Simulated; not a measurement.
# Ni4Tb2P4ITmO4Bi2, PBE: a self-consistent calculation at fixed positions

Program: an electronic-structure code (development build), plane waves with its own PAW datasets. The cell is a stack of two films. It was generated, and needn't be a real material.

## Input

Lengths are in Å, energies in eV and positions fractional. Keys for the starting density, mixing and convergence are left out.

```yaml
crystal:
  lattice:
    - [3.779077, 0.002387, 0.020954]
    - [0.936825, -10.076088, 0.039339]
    - [0.042789, -0.0266, 7.932973]
  atoms:
    - { symbol: Ni, position: [0.960225, 0.13114, 0.172936] }
    - { symbol: Ni, position: [0.82835, 0.455579, 0.380566] }
    - { symbol: Ni, position: [0.551887, 0.969225, 0.056051] }
    - { symbol: Ni, position: [0.395491, 0.298508, 0.301675] }
    - { symbol: Tb, position: [0.294209, 0.548679, 0.123171] }
    - { symbol: Tb, position: [0.13643, 0.874638, 0.322599] }
    - { symbol: P, position: [0.691886, 0.763599, 0.085862] }
    - { symbol: P, position: [0.520383, 0.081622, 0.308305] }
    - { symbol: P, position: [0.867073, 0.329001, 0.131696] }
    - { symbol: P, position: [0.724633, 0.669011, 0.356191] }
    - { symbol: I, position: [0.869266, 0.371786, 0.838284] }
    - { symbol: Tm, position: [0.917072, 0.872682, 0.828694] }
    - { symbol: O, position: [0.406985, 0.735668, 0.83608] }
    - { symbol: O, position: [0.911403, 0.735937, 0.611714] }
    - { symbol: O, position: [0.387881, 0.016134, 0.8409] }
    - { symbol: O, position: [0.942532, 0.003834, 0.608919] }
    - { symbol: Bi, position: [0.428321, 0.624087, 0.606077] }
    - { symbol: Bi, position: [0.420004, 0.139071, 0.613096] }
kpoints:
  mp_grid: { grid: [5, 2, 3], shift: [0.5, 0.5, 0.0] }
magnetization:
  spin_polarized: false
scf:
  occupations: { method: fermi_dirac }
  lower_state_search: "off"
hamiltonian:
  pseudopotentials: { kind: paw }
  xc: pbe
basis:
  ecutwfc: 420
```

## Result

- Free energy: -93747.9275 eV per cell, -5208.2182 eV per atom (its zero depends on the PAW datasets)
- Energy extrapolated to zero smearing: -93746.8946 eV per cell
- Valence electrons: 224
- k-points at the start of the run: 15
- Spin: not polarised

Electrons near each atom are the smooth valence density's integral over a sphere (radii in Å: Ni 1.38, Tb 1.40, P 1.39, I 1.40, Tm 1.40, O 0.95, Bi 1.40). The spheres may overlap, only waves up to 11 Å⁻¹ are summed, and the values aren't ionic charges.

| Atom | Electrons |
|---|---|
| Ni 1 | 18.22 |
| Ni 2 | 17.80 |
| Ni 3 | 18.33 |
| Ni 4 | 17.92 |
| Tb 5 | 16.97 |
| Tb 6 | 17.01 |
| P 7 | 4.97 |
| P 8 | 5.26 |
| P 9 | 5.24 |
| P 10 | 5.14 |
| I 11 | 15.19 |
| Tm 12 | 21.26 |
| O 13 | 5.65 |
| O 14 | 5.70 |
| O 15 | 5.67 |
| O 16 | 5.62 |
| Bi 17 | 13.04 |
| Bi 18 | 12.80 |

Long-wave Fourier components of the smooth valence density, as its integral over the cell times exp(-iG·r), in electrons:

| h k l | d, Å | Re | Im |
|---|---|---|---|
| 0 1 0 | 10.076 | 16.4 | 3.72 |
| 0 0 1 | 7.933 | 8.17 | -23.6 |
| 0 1 1 | 6.253 | -6.84 | 15.3 |
| 0 1 -1 | 6.213 | 42.6 | -7.32 |
| 0 2 0 | 5.038 | 18.5 | 19.2 |
| 0 2 1 | 4.266 | 8.83 | 4.64 |
| 0 2 -1 | 4.240 | 17.5 | 21.9 |
| 0 0 2 | 3.966 | -32.4 | 4.12 |
| 1 0 0 | 3.763 | 5.76 | 3.68 |
| 0 1 2 | 3.699 | -6.00 | 1.45 |
| 0 1 -2 | 3.682 | -1.93 | 21.3 |
| 1 1 0 | 3.636 | 10.4 | 5.07 |
| 1 -1 0 | 3.424 | 2.31 | -5.73 |
| 1 0 1 | 3.413 | -14.6 | 8.25 |

This state isn't known to be the ground state.
